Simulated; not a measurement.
# NaYSe2, LDA with spin-orbit coupling: a self-consistent calculation at fixed positions

Program: an electronic-structure code (development build), plane waves with its own PAW datasets. The cell is a known structure type with other elements put in, at an estimated volume, with no exact symmetry. It was generated, and needn't be a real material.

## Input

Lengths are in Å, energies in eV and positions fractional. Keys for the starting density, mixing and convergence are left out.

```yaml
crystal:
  lattice:
    - [4.11096879, -0.00328045, -0.00195263]
    - [-2.05832558, 3.57058506, 0.00230263]
    - [-2.05966143, 1.19381813, 6.81931895]
  atoms:
    - { symbol: Na, position: [0.99407, 0.962685, 0.020104] }
    - { symbol: "Y", position: [0.54697, 0.440141, 0.506654] }
    - { symbol: Se, position: [0.189507, 0.727436, 0.724991] }
    - { symbol: Se, position: [0.794603, 0.232403, 0.297119] }
kpoints:
  mp_grid: { grid: [5, 5, 3], shift: [0.5, 0.0, 0.5] }
magnetization:
  noncollinear: true
  spin_orbit: true
scf:
  occupations: { method: fermi_dirac, width: 0.0723 }
hamiltonian:
  pseudopotentials: { kind: paw_fr }
  xc: lda
basis:
  ecutwfc: 420
```

## Result

- Free energy: -15986.1265 eV per cell, -3996.5316 eV per atom (its zero depends on the PAW datasets)
- Energy extrapolated to zero smearing: -15986.1265 eV per cell
- Valence electrons: 52
- k-points at the start of the run: 38
- Spin: spinor wavefunctions, with every site's spin moment under 0.01 μB

Electrons near each atom are the smooth valence density's integral over a sphere (radii in Å: Na 1.40, Y 1.40, Se 1.40). The spheres may overlap, only waves up to 11 Å⁻¹ are summed, and the values aren't ionic charges.

| Atom | Electrons |
|---|---|
| Na 1 | 8.23 |
| Y 2 | 9.02 |
| Se 3 | 15.19 |
| Se 4 | 15.20 |

Long-wave Fourier components of the smooth valence density, as the integral over the cell of the density times exp(-iG·r), in electrons:

| h k l | d, Å | Re | Im |
|---|---|---|---|
| 0 0 1 | 6.818 | -7.60 | -0.18 |
| 0 1 0 | 3.515 | 0.74 | -0.69 |
| 1 -1 -1 | 3.513 | -0.05 | 3.16 |
| 1 0 0 | 3.507 | 8.98 | 2.46 |
| 0 0 2 | 3.409 | -8.33 | 0.70 |
| 0 1 1 | 3.370 | -10.3 | 1.41 |
| 1 -1 0 | 3.365 | -10.9 | -3.39 |
| 1 0 -1 | 3.362 | -10.7 | -3.17 |
| 1 -1 -2 | 2.926 | 32.1 | -1.10 |
| 0 1 -1 | 2.926 | 31.5 | 8.48 |
| 1 0 1 | 2.921 | 29.5 | -2.60 |
| 0 1 2 | 2.690 | 11.1 | -1.57 |
| 1 0 -2 | 2.686 | 4.04 | 3.29 |
| 1 -1 1 | 2.686 | 12.9 | -0.46 |

This state isn't known to be the ground state.
